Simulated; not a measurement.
# CdF6Sn, r2SCAN: a self-consistent calculation at fixed positions

Program: an electronic-structure code (development build), plane waves with its own PAW datasets. The cell is a slab in vacuum. It was generated, and needn't be a real material.

## Input

Lengths are in Å, energies in eV and positions fractional. Keys for the starting density, mixing and convergence are left out.

```yaml
crystal:
  lattice:
    - [5.421727, 0.0, 0.0]
    - [-2.601976, 4.565473, 0.0]
    - [0.0, 0.0, 20.45850202]
  atoms:
    - { symbol: Cd, position: [0.405531, 0.656123, 0.48377323] }
    - { symbol: F, position: [0.344288, 0.973775, 0.42128739] }
    - { symbol: F, position: [0.968054, 0.230267, 0.42460932] }
    - { symbol: F, position: [0.790618, 0.646694, 0.41547519] }
    - { symbol: F, position: [0.365868, 0.195254, 0.5292794] }
    - { symbol: F, position: [0.797719, 0.038756, 0.53294733] }
    - { symbol: F, position: [0.008275, 0.60137, 0.53188372] }
    - { symbol: Sn, position: [0.732485, 0.276588, 0.58452481] }
kpoints:
  mp_grid: { grid: [4, 4, 1], shift: [0.5, 0.0, 0.0] }
magnetization:
  spin_polarized: false
scf:
  occupations: { method: fermi_dirac, width: 0.0518 }
  lower_state_search: "off"
hamiltonian:
  pseudopotentials: { kind: paw }
  xc: r2scan
efield:
  axis: 3
  dipole_correction: true
basis:
  ecutwfc: 500
```

## Result

- Free energy: -19157.3958 eV per cell, -2394.6745 eV per atom (its zero depends on the PAW datasets)
- Energy extrapolated to zero smearing: -19157.3197 eV per cell
- Valence electrons: 76
- k-points at the start of the run: 8
- Spin: not polarised

Electrons near each atom are the smooth valence density's integral over a sphere (radii in Å: Cd 1.40, F 0.96, Sn 1.40). The spheres may overlap, only waves up to 11 Å⁻¹ are summed, and the values aren't ionic charges.

| Atom | Electrons |
|---|---|
| Cd 1 | 18.33 |
| F 2 | 6.46 |
| F 3 | 6.41 |
| F 4 | 6.40 |
| F 5 | 6.66 |
| F 6 | 6.82 |
| F 7 | 6.75 |
| Sn 8 | 12.72 |

Long-wave Fourier components of the smooth valence density, as its integral over the cell times exp(-iG·r), in electrons:

| h k l | d, Å | Re | Im |
|---|---|---|---|
| 0 0 1 | 20.459 | -70.3 | -1.14 |
| 0 0 2 | 10.229 | 55.2 | 2.00 |
| 0 0 3 | 6.819 | -35.0 | -2.13 |
| 0 0 4 | 5.115 | 15.4 | 1.04 |
| 1 0 0 | 4.710 | -6.45 | 4.54 |
| 1 -1 0 | 4.613 | -13.1 | 7.23 |
| 1 0 1 | 4.590 | 1.31 | -2.96 |
| 1 0 -1 | 4.590 | 12.1 | -2.33 |
| 0 1 0 | 4.566 | -4.32 | -0.89 |
| 1 -1 1 | 4.500 | 13.2 | -13.3 |
| 1 -1 -1 | 4.500 | 9.68 | -2.84 |
| 0 1 1 | 4.456 | 11.8 | -1.19 |
| 0 1 -1 | 4.456 | -3.09 | 0.25 |
| 1 0 2 | 4.279 | 1.88 | -2.23 |

This state isn't known to be the ground state.
